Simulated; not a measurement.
# ScRh3Si, PBEsol: a self-consistent calculation at fixed positions

Program: an electronic-structure code (development build), plane waves with its own PAW datasets. The cell is a known structure type with other elements put in, then strained and with its atoms displaced. It was generated, and needn't be a real material.

## Input

Lengths are in Å, energies in eV and positions fractional. Keys for the starting density, mixing and convergence are left out.

```yaml
crystal:
  lattice:
    - [4.176503, -0.062161, 0.024069]
    - [-0.062161, 4.302794, 0.053918]
    - [0.024069, 0.053918, 4.231344]
  atoms:
    - { symbol: Sc, position: [0.011255, 0.011732, 0.026076] }
    - { symbol: Rh, position: [0.982907, 0.498391, 0.478074], spin: 1, spin_axis: [0.15612, 0.97371, -0.16587] }
    - { symbol: Rh, position: [0.526984, 0.008503, 0.485291], spin: 1, spin_axis: [0.05301, -0.66001, 0.74938] }
    - { symbol: Rh, position: [0.480465, 0.52611, 0.99119], spin: 1, spin_axis: [-0.92287, -0.11142, -0.36864] }
    - { symbol: Si, position: [0.522043, 0.486413, 0.504] }
kpoints:
  mp_grid: { grid: [4, 4, 4], shift: [0.5, 0.5, 0.0] }
magnetization:
  noncollinear: true
  spin_orbit: false
scf:
  occupations: { method: fermi_dirac, width: 0.0122 }
hamiltonian:
  pseudopotentials: { kind: paw }
  xc: pbesol
basis:
  ecutwfc: 420
```

## Result

- Free energy: -21750.3265 eV per cell, -4350.0653 eV per atom (its zero depends on the PAW datasets)
- Energy extrapolated to zero smearing: -21750.3265 eV per cell
- Valence electrons: 66
- k-points at the start of the run: 64
- Spin: spinor wavefunctions, with every site's spin moment under 0.01 μB

Electrons near each atom are the smooth valence density's integral over a sphere (radii in Å: Sc 1.40, Rh 1.40, Si 1.40). The spheres may overlap, only waves up to 11 Å⁻¹ are summed, and the values aren't ionic charges.

| Atom | Electrons |
|---|---|
| Sc 1 | 9.43 |
| Rh 2 | 16.77 |
| Rh 3 | 16.64 |
| Rh 4 | 16.65 |
| Si 5 | 6.39 |

Long-wave Fourier components of the smooth valence density, as its integral over the cell times exp(-iG·r), in electrons:

| h k l | d, Å | Re | Im |
|---|---|---|---|
| 0 1 0 | 4.300 | -7.45 | 0.54 |
| 0 0 1 | 4.230 | -7.45 | -3.59 |
| 1 0 0 | 4.175 | -7.23 | 1.81 |
| 0 1 1 | 3.055 | -3.63 | 0.93 |
| 1 -1 0 | 3.041 | -3.77 | 2.95 |
| 1 0 1 | 2.989 | -3.12 | -7.05 |
| 0 1 -1 | 2.978 | -3.13 | 3.27 |
| 1 0 -1 | 2.954 | -3.77 | -2.71 |
| 1 1 0 | 2.952 | -3.14 | -0.30 |
| 1 -1 -1 | 2.480 | 30.8 | 0.88 |
| 1 -1 1 | 2.458 | 30.2 | 4.17 |
| 1 1 1 | 2.451 | 30.3 | -0.28 |
| 1 1 -1 | 2.392 | 29.6 | -3.49 |
| 0 2 0 | 2.150 | 26.4 | -3.63 |

This state isn't known to be the ground state.
